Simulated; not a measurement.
# Ag4C2S2, a composed functional: a self-consistent calculation at fixed positions

Program: an electronic-structure code (development build), plane waves with its own PAW datasets. The cell is a known structure type with other elements put in, then strained and with its atoms displaced. It was generated, and needn't be a real material.

## Input

Lengths are in Å, energies in eV and positions fractional. Keys for the starting density, mixing and convergence are left out.

```yaml
crystal:
  lattice:
    - [1.765811, 3.018679, 0.009512]
    - [-1.759532, 3.015054, 0.02785]
    - [-0.06539, 0.076922, 12.79796]
  atoms:
    - { symbol: Ag, position: [0.333574, 0.317513, 0.098303] }
    - { symbol: Ag, position: [0.676462, 0.655381, 0.598248] }
    - { symbol: Ag, position: [0.34531, 0.325493, 0.404863] }
    - { symbol: Ag, position: [0.661702, 0.66857, 0.897366] }
    - { symbol: C, position: [0.996429, 0.989081, 0.997463] }
    - { symbol: C, position: [0.996025, 0.002499, 0.498433] }
    - { symbol: S, position: [0.662989, 0.669905, 0.249611] }
    - { symbol: S, position: [0.323402, 0.338058, 0.749614] }
kpoints:
  mp_grid: { grid: [6, 6, 2], shift: [0.0, 0.0, 0.0] }
magnetization:
  spin_polarized: false
scf:
  occupations: { method: fermi_dirac }
  lower_state_search: "off"
hamiltonian:
  pseudopotentials: { kind: paw }
  xc: { exchange: { pbe: 0.67, b88: 0.33 }, correlation: pbesol }
basis:
  ecutwfc: 420
```

## Result

- Free energy: -32727.5888 eV per cell, -4090.9486 eV per atom (its zero depends on the PAW datasets)
- Energy extrapolated to zero smearing: -32727.4613 eV per cell
- Valence electrons: 96
- k-points at the start of the run: 40
- Spin: not polarised

Electrons near each atom are the smooth valence density's integral over a sphere (radii in Å: Ag 1.40, C 1.06, S 1.32). The spheres may overlap, only waves up to 11 Å⁻¹ are summed, and the values aren't ionic charges.

| Atom | Electrons |
|---|---|
| Ag 1 | 17.95 |
| Ag 2 | 17.96 |
| Ag 3 | 17.98 |
| Ag 4 | 17.96 |
| C 5 | 3.31 |
| C 6 | 3.34 |
| S 7 | 5.08 |
| S 8 | 5.11 |

Long-wave Fourier components of the smooth valence density, as its integral over the cell times exp(-iG·r), in electrons:

| h k l | d, Å | Re | Im |
|---|---|---|---|
| 0 0 1 | 12.797 | -0.51 | 0.73 |
| 0 0 2 | 6.398 | 19.3 | 0.18 |
| 0 0 3 | 4.266 | -2.08 | -0.56 |
| 0 0 4 | 3.199 | -30.6 | -0.09 |
| 1 0 0 | 3.047 | -23.9 | 0.68 |
| 0 1 0 | 3.041 | -22.4 | -1.09 |
| 1 1 0 | 3.017 | -23.8 | -0.51 |
| 0 1 1 | 2.969 | -19.7 | -1.27 |
| 1 0 -1 | 2.966 | 20.5 | -1.53 |
| 1 0 1 | 2.962 | -20.5 | -0.30 |
| 0 1 -1 | 2.949 | 22.3 | 1.99 |
| 1 1 1 | 2.944 | 19.7 | -0.18 |
| 1 1 -1 | 2.928 | -21.3 | -0.80 |
| 0 1 2 | 2.763 | -2.20 | -0.88 |

This state isn't known to be the ground state.
